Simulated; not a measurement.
# Pd12C4, r2SCAN: a self-consistent calculation at fixed positions

Program: an electronic-structure code (development build), plane waves with its own PAW datasets. The cell is a known structure type with other elements put in, then strained and with its atoms displaced. It was generated, and needn't be a real material.

## Input

Lengths are in Å, energies in eV and positions fractional. Keys for the starting density, mixing and convergence are left out.

```yaml
crystal:
  lattice:
    - [5.72393, -0.070935, -0.066178]
    - [-0.094502, 7.103296, -0.081173]
    - [-0.058872, -0.054203, 4.865879]
  atoms:
    - { symbol: Pd, position: [0.209289, 0.054431, 0.334265] }
    - { symbol: Pd, position: [0.279204, 0.934548, 0.846281] }
    - { symbol: Pd, position: [0.688506, 0.437228, 0.152222] }
    - { symbol: Pd, position: [0.80847, 0.559299, 0.651935] }
    - { symbol: Pd, position: [0.793086, 0.92726, 0.664263] }
    - { symbol: Pd, position: [0.684145, 0.060204, 0.157771] }
    - { symbol: Pd, position: [0.342775, 0.596068, 0.881891] }
    - { symbol: Pd, position: [0.190253, 0.437421, 0.348057] }
    - { symbol: Pd, position: [0.036387, 0.244205, 0.846351] }
    - { symbol: Pd, position: [0.478257, 0.788791, 0.310813] }
    - { symbol: Pd, position: [0.538752, 0.232303, 0.661474] }
    - { symbol: Pd, position: [0.950768, 0.746955, 0.16559] }
    - { symbol: C, position: [0.908036, 0.238413, 0.465238] }
    - { symbol: C, position: [0.588754, 0.777778, 0.926451] }
    - { symbol: C, position: [0.393024, 0.267097, 0.079487] }
    - { symbol: C, position: [0.111104, 0.758488, 0.573078] }
kpoints:
  mp_grid: { grid: [3, 3, 4], shift: [0.0, 0.5, 0.0] }
magnetization:
  spin_polarized: false
scf:
  occupations: { method: fermi_dirac }
  lower_state_search: "off"
hamiltonian:
  pseudopotentials: { kind: paw }
  xc: r2scan
basis:
  ecutwfc: 500
```

## Result

- Free energy: -84826.7779 eV per cell, -5301.6736 eV per atom (its zero depends on the PAW datasets)
- Energy extrapolated to zero smearing: -84826.6677 eV per cell
- Valence electrons: 232
- k-points at the start of the run: 19
- Spin: not polarised

Electrons near each atom are the smooth valence density's integral over a sphere (radii in Å: Pd 1.40, C 1.06). The spheres may overlap, only waves up to 11 Å⁻¹ are summed, and the values aren't ionic charges.

| Atom | Electrons |
|---|---|
| Pd 1 | 17.63 |
| Pd 2 | 17.83 |
| Pd 3 | 17.56 |
| Pd 4 | 17.46 |
| Pd 5 | 17.67 |
| Pd 6 | 17.67 |
| Pd 7 | 17.77 |
| Pd 8 | 17.46 |
| Pd 9 | 17.56 |
| Pd 10 | 17.82 |
| Pd 11 | 17.44 |
| Pd 12 | 17.50 |
| C 13 | 3.60 |
| C 14 | 3.95 |
| C 15 | 3.62 |
| C 16 | 3.61 |

Long-wave Fourier components of the smooth valence density, as its integral over the cell times exp(-iG·r), in electrons:

| h k l | d, Å | Re | Im |
|---|---|---|---|
| 0 1 0 | 7.100 | 8.16 | 4.55 |
| 1 0 0 | 5.721 | -4.84 | 2.66 |
| 0 0 1 | 4.864 | 6.15 | -3.63 |
| 1 -1 0 | 4.513 | -3.25 | -2.25 |
| 1 1 0 | 4.399 | -4.22 | -5.43 |
| 0 1 -1 | 4.056 | -8.66 | 3.18 |
| 0 1 1 | 3.970 | 5.21 | 5.06 |
| 1 0 -1 | 3.751 | -1.47 | -5.86 |
| 1 0 1 | 3.662 | -6.70 | 0.40 |
| 0 2 0 | 3.550 | 8.56 | 3.27 |
| 1 1 -1 | 3.317 | 14.9 | -11.0 |
| 1 -1 -1 | 3.316 | -5.28 | 2.30 |
| 1 -1 1 | 3.301 | -3.95 | 6.13 |
| 1 1 1 | 3.211 | 19.5 | 2.87 |

This state isn't known to be the ground state.
